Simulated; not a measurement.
# Ba2H2Br2, PBE: a self-consistent calculation at fixed positions

Program: an electronic-structure code (development build), plane waves with its own PAW datasets. The cell matches entry 9009158 of the Crystallography Open Database, at 1.044 times its volume per atom.

## Input

Lengths are in Å, energies in eV and positions fractional. Keys for the starting density, mixing and convergence are left out.

```yaml
crystal:
  lattice:
    - [4.62929, 0.0, 0.0]
    - [0.0, 4.62929, 0.0]
    - [0.0, 0.0, 7.534261]
  atoms:
    - { symbol: Ba, position: [0.0, 0.5, 0.175] }
    - { symbol: Ba, position: [0.5, 0.0, 0.825] }
    - { symbol: H, position: [0.0, 0.0, 0.0] }
    - { symbol: H, position: [0.5, 0.5, 0.0] }
    - { symbol: Br, position: [0.0, 0.5, 0.67] }
    - { symbol: Br, position: [0.5, 0.0, 0.33] }
kpoints:
  mp_grid: { grid: [4, 4, 3], shift: [0.0, 0.0, 0.0] }
magnetization:
  spin_polarized: false
scf:
  occupations: { method: gaussian, width: 0.0825 }
  lower_state_search: "off"
hamiltonian:
  pseudopotentials: { kind: paw }
  xc: pbe
total_charge: -1
basis:
  ecutwfc: 420
```

## Result

- Free energy: -17497.4242 eV per cell, -2916.2374 eV per atom (its zero depends on the PAW datasets)
- Energy extrapolated to zero smearing: -17497.4162 eV per cell
- Valence electrons: 37
- k-points at the start of the run: 12
- Spin: not polarised

Electrons near each atom are the smooth valence density's integral over a sphere (radii in Å: Ba 1.40, H 0.66, Br 1.40). The spheres may overlap, only waves up to 11 Å⁻¹ are summed, and the values aren't ionic charges.

| Atom | Electrons |
|---|---|
| Ba 1 | 7.42 |
| Ba 2 | 7.42 |
| H 3 | 0.64 |
| H 4 | 0.64 |
| Br 5 | 6.12 |
| Br 6 | 6.12 |

Long-wave Fourier components of the smooth valence density, as its integral over the cell times exp(-iG·r), in electrons:

| h k l | d, Å | Re | Im |
|---|---|---|---|
| 0 0 1 | 7.534 | 3.54 | 0.00 |
| 0 1 1 | 3.944 | 0.00 | 1.63 |
| 0 1 -1 | 3.944 | 0.00 | -1.63 |
| 1 0 1 | 3.944 | 0.00 | -1.63 |
| 1 0 -1 | 3.944 | 0.00 | 1.63 |
| 0 0 2 | 3.767 | -8.14 | 0.00 |
| 1 1 0 | 3.273 | -12.8 | 0.00 |
| 1 -1 0 | 3.273 | -12.8 | 0.00 |
| 1 1 1 | 3.002 | 1.29 | 0.00 |
| 1 1 -1 | 3.002 | 1.29 | 0.00 |
| 1 -1 1 | 3.002 | 1.29 | 0.00 |
| 1 -1 -1 | 3.002 | 1.29 | 0.00 |
| 0 1 2 | 2.922 | 0.00 | 9.90 |
| 0 1 -2 | 2.922 | 0.00 | -9.90 |

This state isn't known to be the ground state.
